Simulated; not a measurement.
# Tl2, a composed functional: a self-consistent calculation at fixed positions

Program: an electronic-structure code (development build), plane waves with its own PAW datasets. The cell matches entry 9008519 of the Crystallography Open Database, at 0.980 times its volume per atom.

## Input

Lengths are in Å, energies in eV and positions fractional. Keys for the starting density, mixing and convergence are left out.

```yaml
crystal:
  lattice:
    - [3.43248816, 0.0, 0.0]
    - [-1.71624408, 2.97261817, 0.0]
    - [0.0, 0.0, 5.48741235]
  atoms:
    - { symbol: Tl, position: [0.33333, 0.66667, 0.25] }
    - { symbol: Tl, position: [0.66666, 0.33333, 0.75] }
kpoints:
  mp_grid: { grid: [6, 6, 4], shift: [0.0, 0.0, 0.5] }
magnetization:
  spin_polarized: false
scf:
  occupations: { method: fermi_dirac, width: 0.0223 }
  lower_state_search: "off"
hamiltonian:
  pseudopotentials: { kind: paw }
  xc:
    exchange: { pbe: { weight: 1.0, kappa: 0.472, mu: 0.244 } }
    correlation: lyp
basis:
  ecutwfc: 420
```

## Result

- Free energy: -22892.8169 eV per cell, -11446.4084 eV per atom (its zero depends on the PAW datasets)
- Energy extrapolated to zero smearing: -22892.8164 eV per cell
- Valence electrons: 26
- k-points at the start of the run: 14
- Spin: not polarised

Electrons near each atom are the smooth valence density's integral over a sphere (radii in Å: Tl 1.40). The spheres may overlap, only waves up to 11 Å⁻¹ are summed, and the values aren't ionic charges.

| Atom | Electrons |
|---|---|
| Tl 1 | 11.29 |
| Tl 2 | 11.29 |

Long-wave Fourier components of the smooth valence density, as its integral over the cell times exp(-iG·r), in electrons:

| h k l | d, Å | Re | Im |
|---|---|---|---|
| 0 1 0 | 2.973 | -6.84 | 0.00 |
| 1 0 0 | 2.973 | -6.84 | 0.00 |
| 1 -1 0 | 2.973 | -6.84 | 0.00 |
| 0 0 2 | 2.744 | -12.4 | 0.00 |
| 0 1 1 | 2.614 | 10.1 | 0.00 |
| 0 1 -1 | 2.614 | -10.1 | 0.00 |
| 1 0 1 | 2.614 | -10.1 | 0.00 |
| 1 0 -1 | 2.614 | 10.1 | 0.00 |
| 1 -1 1 | 2.614 | 10.1 | 0.00 |
| 1 -1 -1 | 2.614 | -10.1 | 0.00 |
| 0 1 2 | 2.016 | 3.84 | 0.00 |
| 0 1 -2 | 2.016 | 3.84 | 0.00 |
| 1 0 2 | 2.016 | 3.84 | 0.00 |
| 1 0 -2 | 2.016 | 3.84 | 0.00 |

This state isn't known to be the ground state.
